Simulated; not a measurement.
# Yb4Zn4Sn4, PBE: a self-consistent calculation at fixed positions

Program: an electronic-structure code (development build), plane waves with its own PAW datasets. The cell matches entry 1527807 of the Crystallography Open Database, at 0.999 times its volume per atom.

## Input

Lengths are in Å, energies in eV and positions fractional. Keys for the starting density, mixing and convergence are left out.

```yaml
crystal:
  lattice:
    - [4.64781546, 0.0, 0.0]
    - [-2.32390773, 4.02512416, 0.0]
    - [0.0, 0.0, 14.9481903]
  atoms:
    - { symbol: Yb, position: [0.0, 0.0, 0.125] }
    - { symbol: Yb, position: [0.0, 0.0, 0.625] }
    - { symbol: Yb, position: [0.0, 0.0, 0.375] }
    - { symbol: Yb, position: [0.0, 0.0, 0.875] }
    - { symbol: Zn, position: [0.3333, 0.6667, 0.03095] }
    - { symbol: Zn, position: [0.3333, 0.6667, 0.53095] }
    - { symbol: Zn, position: [0.6666, 0.3333, 0.28095] }
    - { symbol: Zn, position: [0.6666, 0.3333, 0.78095] }
    - { symbol: Sn, position: [0.3333, 0.6667, 0.2389] }
    - { symbol: Sn, position: [0.3333, 0.6667, 0.7389] }
    - { symbol: Sn, position: [0.6666, 0.3333, 0.4889] }
    - { symbol: Sn, position: [0.6666, 0.3333, 0.9889] }
kpoints:
  mp_grid: { grid: [5, 5, 2], shift: [0.0, 0.0, 0.0] }
magnetization:
  spin_polarized: true
scf:
  occupations: { method: fermi_dirac }
hamiltonian:
  pseudopotentials: { kind: paw }
  xc: pbe
basis:
  ecutwfc: 420
```

## Result

- Free energy: -92559.3819 eV per cell, -7713.2818 eV per atom (its zero depends on the PAW datasets)
- Energy extrapolated to zero smearing: -92559.2251 eV per cell
- Valence electrons: 200
- k-points at the start of the run: 18
- Spin: collinear, with every site's spin moment under 0.01 μB

Electrons near each atom are the smooth valence density's integral over a sphere (radii in Å: Yb 1.40, Zn 1.40, Sn 1.40). The spheres may overlap, only waves up to 11 Å⁻¹ are summed, and the values aren't ionic charges.

| Atom | Electrons |
|---|---|
| Yb 1 | 22.04 |
| Yb 2 | 22.04 |
| Yb 3 | 22.04 |
| Yb 4 | 22.04 |
| Zn 5 | 11.26 |
| Zn 6 | 11.26 |
| Zn 7 | 11.26 |
| Zn 8 | 11.26 |
| Sn 9 | 12.34 |
| Sn 10 | 12.34 |
| Sn 11 | 12.34 |
| Sn 12 | 12.34 |

Long-wave Fourier components of the smooth valence density, as its integral over the cell times exp(-iG·r), in electrons:

| h k l | d, Å | Re | Im |
|---|---|---|---|
| 1 0 0 | 4.025 | 36.2 | -0.01 |
| 1 -1 0 | 4.025 | 36.2 | -0.01 |
| 0 1 0 | 4.025 | 36.3 | 0.00 |
| 0 0 4 | 3.737 | -9.65 | -15.8 |
| 1 0 2 | 3.544 | -16.6 | 2.58 |
| 1 0 -2 | 3.544 | 16.6 | 2.59 |
| 1 -1 2 | 3.544 | 16.6 | -2.58 |
| 1 -1 -2 | 3.544 | -16.6 | -2.59 |
| 0 1 2 | 3.544 | 16.6 | -2.58 |
| 0 1 -2 | 3.544 | -16.6 | -2.58 |
| 1 0 4 | 2.739 | -87.8 | 7.05 |
| 1 0 -4 | 2.739 | -87.8 | -7.06 |
| 1 -1 4 | 2.739 | -87.8 | 7.05 |
| 1 -1 -4 | 2.739 | -87.8 | -7.06 |

This state isn't known to be the ground state.
